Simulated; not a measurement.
# Ti2Te2, PBE: a self-consistent calculation at fixed positions

Program: an electronic-structure code (development build), plane waves with its own PAW datasets. The cell is a known structure type with other elements put in, at an estimated volume. It was generated, and needn't be a real material.

## Input

Lengths are in Å, energies in eV and positions fractional. Keys for the starting density, mixing and convergence are left out.

```yaml
crystal:
  lattice:
    - [6.11179207, 3.05589603, 3.05589603]
    - [3.05589603, 6.11179207, 3.05589603]
    - [3.05589603, 3.05589603, 6.11179207]
  atoms:
    - { symbol: Ti, position: [0.0, 0.0, 0.0], spin: 2.0 }
    - { symbol: Ti, position: [0.5, 0.5, 0.5], spin: -2.0 }
    - { symbol: Te, position: [0.25, 0.25, 0.25] }
    - { symbol: Te, position: [0.75, 0.75, 0.75] }
kpoints:
  mp_grid: { grid: [5, 5, 5], shift: [0.0, 0.0, 0.0] }
magnetization:
  spin_polarized: true
scf:
  occupations: { method: fermi_dirac, width: 0.0826 }
hamiltonian:
  pseudopotentials: { kind: paw }
  xc: pbe
basis:
  ecutwfc: 420
```

## Result

- Free energy: -18960.2139 eV per cell, -4740.0535 eV per atom (its zero depends on the PAW datasets)
- Energy extrapolated to zero smearing: -18960.1261 eV per cell
- Valence electrons: 56
- k-points at the start of the run: 19
- Spin: collinear
- Total spin moment of the cell: about 0.0 μB

Electrons near each atom are the smooth valence density's integral over a sphere (radii in Å: Ti 1.40, Te 1.40). The spheres may overlap, only waves up to 11 Å⁻¹ are summed, and the values aren't ionic charges. The spin moments are the program's own, from other spheres that don't overlap.

| Atom | Electrons | Spin moment, μB |
|---|---|---|
| Ti 1 | 10.52 | 1.59 |
| Ti 2 | 10.52 | -1.59 |
| Te 3 | 14.16 | 0.00 |
| Te 4 | 14.16 | 0.00 |

Long-wave Fourier components of the smooth valence density, as its integral over the cell times exp(-iG·r), in electrons:

| h k l | d, Å | Re | Im |
|---|---|---|---|
| 0 1 1 | 3.529 | -5.11 | 0.00 |
| 1 0 1 | 3.529 | -5.11 | 0.00 |
| 1 1 0 | 3.529 | -5.11 | 0.00 |
| 2 2 2 | 3.529 | -5.11 | 0.00 |
| 2 1 1 | 3.056 | 33.7 | 0.00 |
| 1 1 2 | 3.056 | 33.7 | 0.00 |
| 1 2 1 | 3.056 | 33.7 | 0.00 |
| 0 1 -1 | 2.161 | 24.0 | 0.00 |
| 1 0 -1 | 2.161 | 24.0 | 0.00 |
| 1 -1 0 | 2.161 | 24.0 | 0.00 |
| 3 2 3 | 2.161 | 24.0 | 0.00 |
| 2 3 3 | 2.161 | 24.0 | 0.00 |
| 3 3 2 | 2.161 | 24.0 | 0.00 |
| 2 0 0 | 1.843 | -1.78 | 0.00 |

This state isn't known to be the ground state.
